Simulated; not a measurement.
# MgAlF5, PBE: a self-consistent calculation at fixed positions

Program: an electronic-structure code (development build), plane waves with its own PAW datasets. The cell matches entry 9017774 of the Crystallography Open Database, at 0.999 times its volume per atom.

## Input

Lengths are in Å, energies in eV and positions fractional. Keys for the starting density, mixing and convergence are left out.

```yaml
crystal:
  lattice:
    - [0.0, 0.0, 3.542227]
    - [3.633208, -3.060832, 1.771114]
    - [3.633208, 3.060832, -1.771114]
  atoms:
    - { symbol: Mg, position: [0.0, 0.0, 0.0] }
    - { symbol: Al, position: [0.0, 0.5, 0.5] }
    - { symbol: F, position: [0.0, 0.74, 0.74] }
    - { symbol: F, position: [0.0, 0.26, 0.26] }
    - { symbol: F, position: [0.5, 0.5, 0.5] }
    - { symbol: F, position: [0.71, 0.79, 0.21] }
    - { symbol: F, position: [0.29, 0.21, 0.79] }
kpoints:
  mp_grid: { grid: [6, 4, 4], shift: [0.0, 0.5, 0.5] }
magnetization:
  spin_polarized: false
scf:
  occupations: { method: fermi_dirac }
  lower_state_search: "off"
hamiltonian:
  pseudopotentials: { kind: paw }
  xc: pbe
basis:
  ecutwfc: 420
```

## Result

- Free energy: -6513.5219 eV per cell, -930.5031 eV per atom (its zero depends on the PAW datasets)
- Energy extrapolated to zero smearing: -6513.5219 eV per cell
- Valence electrons: 48
- k-points at the start of the run: 32
- Spin: not polarised

Electrons near each atom are the smooth valence density's integral over a sphere (radii in Å: Mg 1.40, Al 1.40, F 0.96). The spheres may overlap, only waves up to 11 Å⁻¹ are summed, and the values aren't ionic charges.

| Atom | Electrons |
|---|---|
| Mg 1 | 9.51 |
| Al 2 | 5.48 |
| F 3 | 6.83 |
| F 4 | 6.83 |
| F 5 | 6.86 |
| F 6 | 6.80 |
| F 7 | 6.80 |

Long-wave Fourier components of the smooth valence density, as its integral over the cell times exp(-iG·r), in electrons:

| h k l | d, Å | Re | Im |
|---|---|---|---|
| 0 0 1 | 4.682 | 2.89 | 0.00 |
| 0 1 0 | 4.682 | 2.89 | 0.00 |
| 0 1 1 | 3.633 | 14.2 | 0.00 |
| 1 0 -1 | 3.184 | 0.25 | 0.00 |
| 1 1 0 | 3.184 | 0.25 | 0.00 |
| 1 0 0 | 3.066 | 10.4 | 0.00 |
| 1 1 -1 | 3.066 | 10.4 | 0.00 |
| 0 1 -1 | 3.061 | 14.6 | 0.00 |
| 1 1 1 | 2.343 | -9.92 | 0.00 |
| 1 0 -2 | 2.343 | -9.92 | 0.00 |
| 1 2 0 | 2.343 | -9.92 | 0.00 |
| 1 -1 -1 | 2.343 | -9.92 | 0.00 |
| 0 0 2 | 2.341 | -6.41 | 0.00 |
| 0 2 0 | 2.341 | -6.41 | 0.00 |

This state isn't known to be the ground state.
